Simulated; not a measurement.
# Al2Sn6, PBE0: a self-consistent calculation at fixed positions

Program: an electronic-structure code (development build), plane waves with its own PAW datasets. The cell is a known structure type with other elements put in, at an estimated volume. It was generated, and needn't be a real material.

## Input

Lengths are in Å, energies in eV and positions fractional. Keys for the starting density, mixing and convergence are left out.

```yaml
crystal:
  lattice:
    - [6.006098, 0.0, 0.0]
    - [-3.003049, 5.201434, 0.0]
    - [-3.003049, 1.733811, 5.325492]
  atoms:
    - { symbol: Al, position: [0.0, 0.0, 0.0] }
    - { symbol: Al, position: [0.5, 0.5, 0.5] }
    - { symbol: Sn, position: [0.88, 0.75, 0.75] }
    - { symbol: Sn, position: [0.25, 0.38, 0.75] }
    - { symbol: Sn, position: [0.62, 0.12, 0.75] }
    - { symbol: Sn, position: [0.12, 0.25, 0.25] }
    - { symbol: Sn, position: [0.75, 0.62, 0.25] }
    - { symbol: Sn, position: [0.38, 0.88, 0.25] }
kpoints:
  mp_grid: { grid: [2, 2, 2], shift: [0, 0, 0] }
magnetization:
  spin_polarized: false
scf:
  occupations: { method: fermi_dirac }
hamiltonian:
  pseudopotentials: { kind: paw }
  xc: pbe0
basis:
  ecutwfc: 420
```

## Result

The hybrid ran on the mesh above. Its free energy and density were then corrected to a 4×4×4 mesh, by adding the change that a PBE run showed between the two meshes.

- Free energy: -37229.2059 eV per cell, -4653.6507 eV per atom (its zero depends on the PAW datasets)
- Valence electrons: 90
- k-points at the start of the run: 4
- Spin: not polarised

Electrons near each atom are the smooth valence density's integral over a sphere (radii in Å: Al 1.40, Sn 1.40). The spheres may overlap, only waves up to 11 Å⁻¹ are summed, and the values aren't ionic charges.

| Atom | Electrons |
|---|---|
| Al 1 | 3.60 |
| Al 2 | 3.60 |
| Sn 3 | 12.52 |
| Sn 4 | 12.52 |
| Sn 5 | 12.52 |
| Sn 6 | 12.52 |
| Sn 7 | 12.52 |
| Sn 8 | 12.52 |

Long-wave Fourier components of the smooth valence density, as its integral over the cell times exp(-iG·r), in electrons:

| h k l | d, Å | Re | Im |
|---|---|---|---|
| 0 1 1 | 4.359 | 10.7 | 0.00 |
| 1 0 -1 | 4.359 | 10.7 | 0.00 |
| 1 -1 0 | 4.359 | 10.7 | 0.00 |
| 0 1 -1 | 3.168 | -4.83 | 0.00 |
| 1 0 1 | 3.168 | -4.83 | 0.00 |
| 1 -1 -2 | 3.168 | -4.83 | 0.00 |
| 1 1 0 | 3.003 | -22.1 | 0.00 |
| 1 -2 -1 | 3.003 | -22.1 | 0.00 |
| 2 -1 -1 | 3.003 | -22.1 | 0.00 |
| 0 0 2 | 2.663 | -43.0 | 0.00 |
| 1 1 1 | 2.616 | -35.1 | 0.00 |
| 1 1 -1 | 2.616 | 35.1 | 0.00 |
| 1 -2 0 | 2.616 | -35.1 | 0.00 |
| 1 -2 -2 | 2.616 | 35.1 | 0.00 |

This state isn't known to be the ground state.
